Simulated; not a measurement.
# Fe4Na4O8, PBE +U: a self-consistent calculation at fixed positions

Program: an electronic-structure code (development build), plane waves with its own PAW datasets. The cell matches entry 1008927 of the Crystallography Open Database, at 1.028 times its volume per atom.

## Input

Lengths are in Å, energies in eV and positions fractional. Keys for the starting density, mixing and convergence are left out.

```yaml
crystal:
  lattice:
    - [5.72528084, 0.0, 0.0]
    - [0.0, 7.20303315, 0.0]
    - [0.0, 0.0, 5.42750971]
  atoms:
    - { symbol: Fe, position: [0.062, 0.13, 0.0] }
    - { symbol: Fe, position: [0.938, 0.87, 0.5] }
    - { symbol: Fe, position: [0.438, 0.63, 0.5] }
    - { symbol: Fe, position: [0.562, 0.37, 0.0] }
    - { symbol: Na, position: [0.416, 0.151, 0.489] }
    - { symbol: Na, position: [0.584, 0.849, 0.989] }
    - { symbol: Na, position: [0.084, 0.651, 0.989] }
    - { symbol: Na, position: [0.916, 0.349, 0.489] }
    - { symbol: O, position: [0.043, 0.084, 0.339] }
    - { symbol: O, position: [0.957, 0.916, 0.839] }
    - { symbol: O, position: [0.457, 0.584, 0.839] }
    - { symbol: O, position: [0.543, 0.416, 0.339] }
    - { symbol: O, position: [0.38, 0.153, 0.927] }
    - { symbol: O, position: [0.62, 0.847, 0.427] }
    - { symbol: O, position: [0.12, 0.653, 0.427] }
    - { symbol: O, position: [0.88, 0.347, 0.927] }
kpoints:
  mp_grid: { grid: [3, 3, 4], shift: [0.5, 0.5, 0.0] }
magnetization:
  spin_polarized: true
scf:
  occupations: { method: fermi_dirac }
hamiltonian:
  pseudopotentials: { kind: paw }
  xc: pbe
  hubbard:
    projectors: all-electron-ortho-atomic
    sites: [{ species: Fe, l: d, u_eff: 2.89 }]
basis:
  ecutwfc: 420
```

## Result

- Free energy: -28405.7847 eV per cell, -1775.3615 eV per atom (its zero depends on the PAW datasets)
- Energy extrapolated to zero smearing: -28405.7847 eV per cell
- Valence electrons: 148
- k-points at the start of the run: 19 (the crystal's symmetry wasn't imposed)
- Spin: collinear
- Total spin moment of the cell: about 0.0 μB

Electrons near each atom are the smooth valence density's integral over a sphere (radii in Å: Fe 1.40, Na 1.40, O 0.95). The spheres may overlap, only waves up to 11 Å⁻¹ are summed, and the values aren't ionic charges. The spin moments are the program's own, from other spheres that don't overlap.

| Atom | Electrons | Spin moment, μB |
|---|---|---|
| Fe 1 | 16.21 | -3.53 |
| Fe 2 | 16.21 | 3.53 |
| Fe 3 | 16.21 | -3.53 |
| Fe 4 | 16.21 | 3.53 |
| Na 5 | 8.41 | 0.00 |
| Na 6 | 8.41 | 0.00 |
| Na 7 | 8.41 | 0.00 |
| Na 8 | 8.41 | 0.00 |
| O 9 | 5.72 | 0.00 |
| O 10 | 5.72 | 0.00 |
| O 11 | 5.72 | 0.00 |
| O 12 | 5.72 | 0.00 |
| O 13 | 5.68 | -0.01 |
| O 14 | 5.68 | 0.01 |
| O 15 | 5.68 | -0.01 |
| O 16 | 5.68 | 0.01 |

Long-wave Fourier components of the smooth valence density, as its integral over the cell times exp(-iG·r), in electrons:

| h k l | d, Å | Re | Im |
|---|---|---|---|
| 1 1 0 | 4.482 | 27.2 | 0.00 |
| 1 -1 0 | 4.482 | 27.2 | 0.00 |
| 0 1 1 | 4.335 | -3.10 | -23.8 |
| 0 1 -1 | 4.335 | 3.10 | -23.8 |
| 0 2 0 | 3.602 | -9.16 | 0.00 |
| 1 1 1 | 3.456 | -1.03 | -8.70 |
| 1 1 -1 | 3.456 | 1.03 | -8.70 |
| 1 -1 1 | 3.456 | -1.03 | -8.70 |
| 1 -1 -1 | 3.456 | 1.03 | -8.70 |
| 1 2 0 | 3.049 | -46.1 | 0.00 |
| 1 -2 0 | 3.049 | 46.1 | 0.00 |
| 2 0 0 | 2.863 | 60.2 | 0.00 |
| 0 0 2 | 2.714 | 70.3 | 32.3 |
| 2 1 0 | 2.660 | 6.01 | 0.00 |

This state isn't known to be the ground state.
